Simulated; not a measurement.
# Re4Co4B4, PBE: a self-consistent calculation at fixed positions

Program: an electronic-structure code (development build), plane waves with its own PAW datasets. The cell matches entry 1511055 of the Crystallography Open Database, at 1.043 times its volume per atom.

## Input

Lengths are in Å, energies in eV and positions fractional. Keys for the starting density, mixing and convergence are left out.

```yaml
crystal:
  lattice:
    - [5.727329, 0.0, 0.0]
    - [0.0, 3.26624, 0.0]
    - [0.0, 0.0, 6.646054]
  atoms:
    - { symbol: Re, position: [0.021, 0.25, 0.18] }
    - { symbol: Re, position: [0.479, 0.75, 0.68] }
    - { symbol: Re, position: [0.521, 0.25, 0.32] }
    - { symbol: Re, position: [0.979, 0.75, 0.82] }
    - { symbol: Co, position: [0.142, 0.25, 0.561] }
    - { symbol: Co, position: [0.358, 0.75, 0.061] }
    - { symbol: Co, position: [0.642, 0.25, 0.939] }
    - { symbol: Co, position: [0.858, 0.75, 0.439] }
    - { symbol: B, position: [0.765, 0.25, 0.623] }
    - { symbol: B, position: [0.735, 0.75, 0.123] }
    - { symbol: B, position: [0.265, 0.25, 0.877] }
    - { symbol: B, position: [0.235, 0.75, 0.377] }
kpoints:
  mp_grid: { grid: [3, 6, 3], shift: [0.0, 0.5, 0.5] }
magnetization:
  spin_polarized: false
scf:
  occupations: { method: fermi_dirac }
  lower_state_search: "off"
hamiltonian:
  pseudopotentials: { kind: paw }
  xc: pbe
basis:
  ecutwfc: 420
```

## Result

- Free energy: -64603.6121 eV per cell, -5383.6343 eV per atom (its zero depends on the PAW datasets)
- Energy extrapolated to zero smearing: -64603.4453 eV per cell
- Valence electrons: 140
- k-points at the start of the run: 12
- Spin: not polarised

Electrons near each atom are the smooth valence density's integral over a sphere (radii in Å: Re 1.40, Co 1.39, B 1.15). The spheres may overlap, only waves up to 11 Å⁻¹ are summed, and the values aren't ionic charges.

| Atom | Electrons |
|---|---|
| Re 1 | 13.83 |
| Re 2 | 13.83 |
| Re 3 | 13.83 |
| Re 4 | 13.83 |
| Co 5 | 17.60 |
| Co 6 | 17.60 |
| Co 7 | 17.60 |
| Co 8 | 17.60 |
| B 9 | 3.11 |
| B 10 | 3.11 |
| B 11 | 3.11 |
| B 12 | 3.11 |

Long-wave Fourier components of the smooth valence density, as its integral over the cell times exp(-iG·r), in electrons:

| h k l | d, Å | Re | Im |
|---|---|---|---|
| 1 0 1 | 4.339 | -15.9 | 0.00 |
| 1 0 -1 | 4.339 | -15.9 | 0.00 |
| 0 0 2 | 3.323 | 15.3 | 0.00 |
| 0 1 1 | 2.931 | -6.56 | 0.00 |
| 0 1 -1 | 2.931 | 6.56 | 0.00 |
| 1 0 2 | 2.874 | -24.7 | 0.00 |
| 1 0 -2 | 2.874 | 24.7 | 0.00 |
| 2 0 0 | 2.864 | 14.6 | 0.00 |
| 2 0 1 | 2.630 | 10.0 | 0.00 |
| 2 0 -1 | 2.630 | -10.0 | 0.00 |
| 1 1 1 | 2.609 | 29.0 | 0.00 |
| 1 1 -1 | 2.609 | 29.0 | 0.00 |
| 1 -1 1 | 2.609 | -29.0 | 0.00 |
| 1 -1 -1 | 2.609 | -29.0 | 0.00 |

This state isn't known to be the ground state.
